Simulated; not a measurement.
# LiMg7F16, PBEsol: a self-consistent calculation at fixed positions

Program: an electronic-structure code (development build), plane waves with its own PAW datasets. The cell is a crystal's, with a point defect. It was generated, and needn't be a real material.

## Input

Lengths are in Å, energies in eV and positions fractional. Keys for the starting density, mixing and convergence are left out.

```yaml
crystal:
  lattice:
    - [4.6117767, 4.6117767, 0.0]
    - [-4.6117767, 4.6117767, 0.0]
    - [0.0, 0.0, 6.08754525]
  atoms:
    - { symbol: Li, position: [0.0, 0.0, 0.0] }
    - { symbol: Mg, position: [0.0, 0.0, 0.5] }
    - { symbol: Mg, position: [0.5, 0.5, 0.0] }
    - { symbol: Mg, position: [0.5, 0.5, 0.5] }
    - { symbol: Mg, position: [0.5, 0.0, 0.25] }
    - { symbol: Mg, position: [0.5, 0.0, 0.75] }
    - { symbol: Mg, position: [0.0, 0.5, 0.25] }
    - { symbol: Mg, position: [0.0, 0.5, 0.75] }
    - { symbol: F, position: [0.304, 0.0, 0.0], spin: 0.1667 }
    - { symbol: F, position: [0.304, 0.0, 0.5] }
    - { symbol: F, position: [0.804, 0.5, 0.0] }
    - { symbol: F, position: [0.804, 0.5, 0.5] }
    - { symbol: F, position: [0.696, 0.0, 0.0], spin: 0.1667 }
    - { symbol: F, position: [0.696, 0.0, 0.5] }
    - { symbol: F, position: [0.196, 0.5, 0.0] }
    - { symbol: F, position: [0.196, 0.5, 0.5] }
    - { symbol: F, position: [0.5, 0.696, 0.25] }
    - { symbol: F, position: [0.5, 0.696, 0.75] }
    - { symbol: F, position: [0.0, 0.196, 0.25], spin: 0.1667 }
    - { symbol: F, position: [0.0, 0.196, 0.75], spin: 0.1667 }
    - { symbol: F, position: [0.5, 0.304, 0.25] }
    - { symbol: F, position: [0.5, 0.304, 0.75] }
    - { symbol: F, position: [0.0, 0.804, 0.25], spin: 0.1667 }
    - { symbol: F, position: [0.0, 0.804, 0.75], spin: 0.1667 }
kpoints:
  mp_grid: { grid: [3, 3, 3], shift: [0.0, 0.0, 0.0] }
magnetization:
  spin_polarized: true
scf:
  occupations: { method: gaussian, width: 0.0129 }
hamiltonian:
  pseudopotentials: { kind: paw }
  xc: pbesol
basis:
  ecutwfc: 420
```

## Result

- Free energy: -26428.8713 eV per cell, -1101.2030 eV per atom (its zero depends on the PAW datasets)
- Energy extrapolated to zero smearing: -26428.8709 eV per cell
- Valence electrons: 185
- k-points at the start of the run: 8
- Spin: collinear
- Total spin moment of the cell: about 1.0 μB

Electrons near each atom are the smooth valence density's integral over a sphere (radii in Å: Li 1.40, Mg 1.40, F 0.96). The spheres may overlap, only waves up to 11 Å⁻¹ are summed, and the values aren't ionic charges. The spin moments are the program's own, from other spheres that don't overlap.

| Atom | Electrons | Spin moment, μB |
|---|---|---|
| Li 1 | 3.70 | 0.00 |
| Mg 2 | 9.92 | 0.00 |
| Mg 3 | 9.94 | 0.00 |
| Mg 4 | 9.94 | 0.00 |
| Mg 5 | 9.94 | 0.00 |
| Mg 6 | 9.94 | 0.00 |
| Mg 7 | 9.94 | 0.00 |
| Mg 8 | 9.94 | 0.00 |
| F 9 | 6.69 | 0.13 |
| F 10 | 6.76 | 0.03 |
| F 11 | 6.76 | 0.03 |
| F 12 | 6.76 | 0.03 |
| F 13 | 6.69 | 0.13 |
| F 14 | 6.76 | 0.03 |
| F 15 | 6.76 | 0.03 |
| F 16 | 6.76 | 0.03 |
| F 17 | 6.76 | 0.01 |
| F 18 | 6.76 | 0.01 |
| F 19 | 6.70 | 0.12 |
| F 20 | 6.70 | 0.12 |
| F 21 | 6.76 | 0.01 |
| F 22 | 6.76 | 0.01 |
| F 23 | 6.70 | 0.12 |
| F 24 | 6.70 | 0.12 |

Long-wave Fourier components of the smooth valence density, as its integral over the cell times exp(-iG·r), in electrons:

| h k l | d, Å | Re | Im |
|---|---|---|---|
| 0 1 0 | 6.522 | -6.34 | 0.00 |
| 1 0 0 | 6.522 | -6.32 | 0.00 |
| 0 0 1 | 6.088 | -6.26 | 0.00 |
| 1 1 0 | 4.612 | -5.94 | 0.00 |
| 1 -1 0 | 4.612 | -5.94 | 0.00 |
| 0 1 1 | 4.450 | -5.89 | 0.00 |
| 0 1 -1 | 4.450 | -5.89 | 0.00 |
| 1 0 1 | 4.450 | -5.88 | 0.00 |
| 1 0 -1 | 4.450 | -5.88 | 0.00 |
| 1 1 1 | 3.676 | -5.58 | 0.00 |
| 1 1 -1 | 3.676 | -5.58 | 0.00 |
| 1 -1 1 | 3.676 | -5.58 | 0.00 |
| 1 -1 -1 | 3.676 | -5.58 | 0.00 |
| 0 2 0 | 3.261 | 63.2 | 0.00 |

This state isn't known to be the ground state.
